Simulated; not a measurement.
# Cu2P2, LDA +U: a self-consistent calculation at fixed positions

Program: an electronic-structure code (development build), plane waves with its own PAW datasets. The cell is a known structure type with other elements put in, at an estimated volume. It was generated, and needn't be a real material.

## Input

Lengths are in Å, energies in eV and positions fractional. Keys for the starting density, mixing and convergence are left out.

```yaml
crystal:
  lattice:
    - [4.96139922, 2.48069961, 2.48069961]
    - [2.48069961, 4.96139922, 2.48069961]
    - [2.48069961, 2.48069961, 4.96139922]
  atoms:
    - { symbol: Cu, position: [0.0, 0.0, 0.0], spin: 2.0 }
    - { symbol: Cu, position: [0.5, 0.5, 0.5], spin: 2.0 }
    - { symbol: P, position: [0.25, 0.25, 0.25] }
    - { symbol: P, position: [0.75, 0.75, 0.75] }
kpoints:
  mp_grid: { grid: [6, 6, 6], shift: [0.0, 0.0, 0.0] }
magnetization:
  spin_polarized: true
scf:
  occupations: { method: gaussian, width: 0.0262 }
hamiltonian:
  pseudopotentials: { kind: paw }
  xc: lda
  hubbard:
    projectors: all-electron-ortho-atomic
    sites: [{ species: Cu, l: d, u_eff: 2.24 }]
basis:
  ecutwfc: 420
```

## Result

- Free energy: -14561.6152 eV per cell, -3640.4038 eV per atom (its zero depends on the PAW datasets)
- Energy extrapolated to zero smearing: -14561.6144 eV per cell
- Valence electrons: 48
- k-points at the start of the run: 32
- Spin: collinear, with every site's spin moment under 0.01 μB

Electrons near each atom are the smooth valence density's integral over a sphere (radii in Å: Cu 1.40, P 1.39). The spheres may overlap, only waves up to 11 Å⁻¹ are summed, and the values aren't ionic charges.

| Atom | Electrons |
|---|---|
| Cu 1 | 18.71 |
| Cu 2 | 18.71 |
| P 3 | 4.31 |
| P 4 | 4.31 |

Long-wave Fourier components of the smooth valence density, as its integral over the cell times exp(-iG·r), in electrons:

| h k l | d, Å | Re | Im |
|---|---|---|---|
| 2 2 2 | 2.865 | 25.4 | 0.00 |
| 0 1 1 | 2.865 | 25.4 | 0.00 |
| 1 0 1 | 2.865 | 25.4 | 0.00 |
| 1 1 0 | 2.865 | 25.4 | 0.00 |
| 1 2 1 | 2.481 | 28.3 | 0.00 |
| 2 1 1 | 2.481 | 28.3 | 0.00 |
| 1 1 2 | 2.481 | 28.3 | 0.00 |
| 3 3 2 | 1.754 | 20.3 | 0.00 |
| 2 3 3 | 1.754 | 20.3 | 0.00 |
| 3 2 3 | 1.754 | 20.3 | 0.00 |
| 0 1 -1 | 1.754 | 20.3 | 0.00 |
| 1 0 -1 | 1.754 | 20.3 | 0.00 |
| 1 -1 0 | 1.754 | 20.3 | 0.00 |
| 1 3 2 | 1.496 | 17.4 | 0.00 |

This state isn't known to be the ground state.
